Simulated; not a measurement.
# Ca2H2Br2, a composed functional: a self-consistent calculation at fixed positions

Program: an electronic-structure code (development build), plane waves with its own PAW datasets. The cell is strained, with displaced atoms. It was generated, and needn't be a real material.

## Input

Lengths are in Å, energies in eV and positions fractional. Keys for the starting density, mixing and convergence are left out.

```yaml
crystal:
  lattice:
    - [3.793988, 0.055895, 0.016304]
    - [0.055895, 3.851106, -0.0147]
    - [0.033432, -0.030143, 8.218768]
  atoms:
    - { symbol: Ca, position: [0.027964, 0.533399, 0.147849] }
    - { symbol: Ca, position: [0.540813, 0.018849, 0.845158] }
    - { symbol: H, position: [0.046267, 0.996901, 0.023259] }
    - { symbol: H, position: [0.461966, 0.457392, 0.98248] }
    - { symbol: Br, position: [0.972419, 0.544084, 0.674214] }
    - { symbol: Br, position: [0.526957, 0.044436, 0.311525] }
kpoints:
  mp_grid: { grid: [5, 5, 3], shift: [0.5, 0.0, 0.0] }
magnetization:
  spin_polarized: false
scf:
  occupations: { method: fermi_dirac }
  lower_state_search: "off"
hamiltonian:
  pseudopotentials: { kind: paw }
  xc: { exchange: { rpbe: 0.47, pbe: 0.53 }, correlation: pbe }
basis:
  ecutwfc: 420
```

## Result

- Free energy: -9249.3693 eV per cell, -1541.5615 eV per atom (its zero depends on the PAW datasets)
- Energy extrapolated to zero smearing: -9249.3693 eV per cell
- Valence electrons: 36
- k-points at the start of the run: 38
- Spin: not polarised

Electrons near each atom are the smooth valence density's integral over a sphere (radii in Å: Ca 1.40, H 0.66, Br 1.40). The spheres may overlap, only waves up to 11 Å⁻¹ are summed, and the values aren't ionic charges.

| Atom | Electrons |
|---|---|
| Ca 1 | 8.48 |
| Ca 2 | 8.46 |
| H 3 | 0.69 |
| H 4 | 0.70 |
| Br 5 | 6.13 |
| Br 6 | 6.13 |

Long-wave Fourier components of the smooth valence density, as its integral over the cell times exp(-iG·r), in electrons:

| h k l | d, Å | Re | Im |
|---|---|---|---|
| 0 0 1 | 8.218 | 7.17 | -0.05 |
| 0 0 2 | 4.109 | -8.38 | -0.78 |
| 0 1 0 | 3.850 | 0.12 | 0.37 |
| 1 0 0 | 3.793 | 0.10 | 1.46 |
| 0 1 -1 | 3.497 | 0.34 | -3.28 |
| 0 1 1 | 3.476 | -0.05 | 3.41 |
| 1 0 1 | 3.455 | -2.23 | -4.33 |
| 1 0 -1 | 3.433 | 2.18 | 2.84 |
| 0 1 -2 | 2.820 | -3.52 | -13.4 |
| 1 0 2 | 2.799 | -1.41 | -15.1 |
| 0 1 2 | 2.799 | 1.96 | 12.9 |
| 1 0 -2 | 2.775 | 2.77 | 12.5 |
| 1 1 0 | 2.742 | -12.7 | 5.30 |
| 0 0 3 | 2.740 | -4.14 | -0.12 |

This state isn't known to be the ground state.
